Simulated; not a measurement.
# Sr2MnO4, PBEsol: a self-consistent calculation at fixed positions

Program: an electronic-structure code (development build), plane waves with its own PAW datasets. The cell is strained, with displaced atoms. It was generated, and needn't be a real material.

## Input

Lengths are in Å, energies in eV and positions fractional. Keys for the starting density, mixing and convergence are left out.

```yaml
crystal:
  lattice:
    - [0.023287, 3.622647, -0.014317]
    - [3.762685, 0.023287, 0.015019]
    - [1.868207, 1.846588, -6.074334]
  atoms:
    - { symbol: Sr, position: [0.314234, 0.40993, 0.273934] }
    - { symbol: Sr, position: [0.650587, 0.587987, 0.743478] }
    - { symbol: Mn, position: [0.986929, 0.027839, 0.002379] }
    - { symbol: O, position: [0.534605, 0.044055, 0.987196] }
    - { symbol: O, position: [0.973007, 0.49216, 0.031736] }
    - { symbol: O, position: [0.178586, 0.137202, 0.698097] }
    - { symbol: O, position: [0.86633, 0.817423, 0.251162] }
kpoints:
  mp_grid: { grid: [5, 5, 3], shift: [0.5, 0.0, 0.5] }
magnetization:
  spin_polarized: false
scf:
  occupations: { method: fermi_dirac, width: 0.0292 }
  lower_state_search: "off"
hamiltonian:
  pseudopotentials: { kind: paw }
  xc: pbesol
basis:
  ecutwfc: 420
```

## Result

- Free energy: -13099.7236 eV per cell, -1871.3891 eV per atom (its zero depends on the PAW datasets)
- Energy extrapolated to zero smearing: -13099.7113 eV per cell
- Valence electrons: 59
- k-points at the start of the run: 38
- Spin: not polarised

Electrons near each atom are the smooth valence density's integral over a sphere (radii in Å: Sr 1.40, Mn 1.40, O 0.95). The spheres may overlap, only waves up to 11 Å⁻¹ are summed, and the values aren't ionic charges.

| Atom | Electrons |
|---|---|
| Sr 1 | 8.39 |
| Sr 2 | 8.33 |
| Mn 3 | 18.02 |
| O 4 | 5.90 |
| O 5 | 5.84 |
| O 6 | 5.67 |
| O 7 | 5.95 |

Long-wave Fourier components of the smooth valence density, as its integral over the cell times exp(-iG·r), in electrons:

| h k l | d, Å | Re | Im |
|---|---|---|---|
| 0 0 1 | 6.074 | 21.3 | -1.01 |
| 0 1 0 | 3.602 | 6.57 | -2.99 |
| 0 1 1 | 3.586 | 13.0 | 0.15 |
| 1 0 1 | 3.479 | 9.26 | 0.93 |
| 1 0 0 | 3.464 | 11.1 | 1.37 |
| 0 0 2 | 3.037 | 1.44 | -3.08 |
| 0 1 -1 | 2.768 | 6.73 | -3.70 |
| 0 1 2 | 2.745 | 11.5 | -4.83 |
| 1 0 2 | 2.711 | 8.20 | -1.41 |
| 1 0 -1 | 2.689 | 9.49 | 7.15 |
| 1 1 1 | 2.626 | 17.2 | 2.28 |
| 1 -1 0 | 2.593 | 15.5 | 0.11 |
| 1 1 2 | 2.411 | 0.94 | 0.99 |
| 1 1 0 | 2.410 | -1.69 | 0.14 |

This state isn't known to be the ground state.
